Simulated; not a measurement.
# Ni2Nd2F8Pb, PBE: a self-consistent calculation at fixed positions

Program: an electronic-structure code (development build), plane waves with its own PAW datasets. The cell is a known structure type with other elements put in, then strained and with its atoms displaced. It was generated, and needn't be a real material.

## Input

Lengths are in Å, energies in eV and positions fractional. Keys for the starting density, mixing and convergence are left out.

```yaml
crystal:
  lattice:
    - [5.469498, 0.008817, 0.001455]
    - [-2.727113, 4.785931, -0.015621]
    - [-2.73038, 1.570826, 6.903207]
  atoms:
    - { symbol: Ni, position: [0.395654, 0.584532, 0.219621] }
    - { symbol: Ni, position: [0.581886, 0.402745, 0.778478] }
    - { symbol: Nd, position: [0.209667, 0.794834, 0.617622] }
    - { symbol: Nd, position: [0.790737, 0.204005, 0.382881] }
    - { symbol: F, position: [0.327696, 0.672597, 0.986863] }
    - { symbol: F, position: [0.678344, 0.333544, 0.011701] }
    - { symbol: Pb, position: [0.994678, 0.999471, 0.995977] }
    - { symbol: F, position: [0.284652, 0.732645, 0.282911] }
    - { symbol: F, position: [0.266761, 0.266024, 0.284509] }
    - { symbol: F, position: [0.741923, 0.713363, 0.302331] }
    - { symbol: F, position: [0.721142, 0.276608, 0.704746] }
    - { symbol: F, position: [0.261726, 0.284501, 0.703109] }
    - { symbol: F, position: [0.73161, 0.747051, 0.709546] }
kpoints:
  mp_grid: { grid: [4, 4, 3], shift: [0.0, 0.5, 0.0] }
magnetization:
  spin_polarized: false
scf:
  occupations: { method: fermi_dirac }
  lower_state_search: "off"
hamiltonian:
  pseudopotentials: { kind: paw }
  xc: pbe
basis:
  ecutwfc: 420
```

## Result

- Free energy: -44698.5187 eV per cell, -3438.3476 eV per atom (its zero depends on the PAW datasets)
- Energy extrapolated to zero smearing: -44697.7672 eV per cell
- Valence electrons: 134
- k-points at the start of the run: 24
- Spin: not polarised

Electrons near each atom are the smooth valence density's integral over a sphere (radii in Å: Ni 1.38, Nd 1.40, F 0.96, Pb 1.40). The spheres may overlap, only waves up to 11 Å⁻¹ are summed, and the values aren't ionic charges.

| Atom | Electrons |
|---|---|
| Ni 1 | 23.31 |
| Ni 2 | 22.80 |
| Nd 3 | 11.54 |
| Nd 4 | 11.54 |
| F 5 | 6.87 |
| F 6 | 6.87 |
| Pb 7 | 11.84 |
| F 8 | 7.05 |
| F 9 | 7.06 |
| F 10 | 6.88 |
| F 11 | 6.93 |
| F 12 | 7.05 |
| F 13 | 6.89 |

Long-wave Fourier components of the smooth valence density, as its integral over the cell times exp(-iG·r), in electrons:

| h k l | d, Å | Re | Im |
|---|---|---|---|
| 0 0 1 | 6.909 | 3.85 | 0.33 |
| 0 1 0 | 4.674 | -22.0 | -0.81 |
| 1 0 0 | 4.633 | -21.3 | -1.32 |
| 1 -1 -1 | 4.620 | -21.6 | -0.60 |
| 0 1 1 | 4.338 | 11.6 | 1.14 |
| 1 0 -1 | 4.327 | 13.0 | 0.10 |
| 1 -1 0 | 4.319 | 12.3 | 0.96 |
| 0 1 -1 | 3.528 | -18.7 | -0.94 |
| 1 0 1 | 3.499 | -19.0 | -1.88 |
| 1 -1 -2 | 3.493 | -19.8 | -1.56 |
| 0 0 2 | 3.454 | -35.0 | -0.64 |
| 1 0 -2 | 3.129 | 41.8 | 2.31 |
| 1 -1 1 | 3.127 | 39.2 | 1.58 |
| 0 1 2 | 3.125 | 39.0 | 1.85 |

This state isn't known to be the ground state.
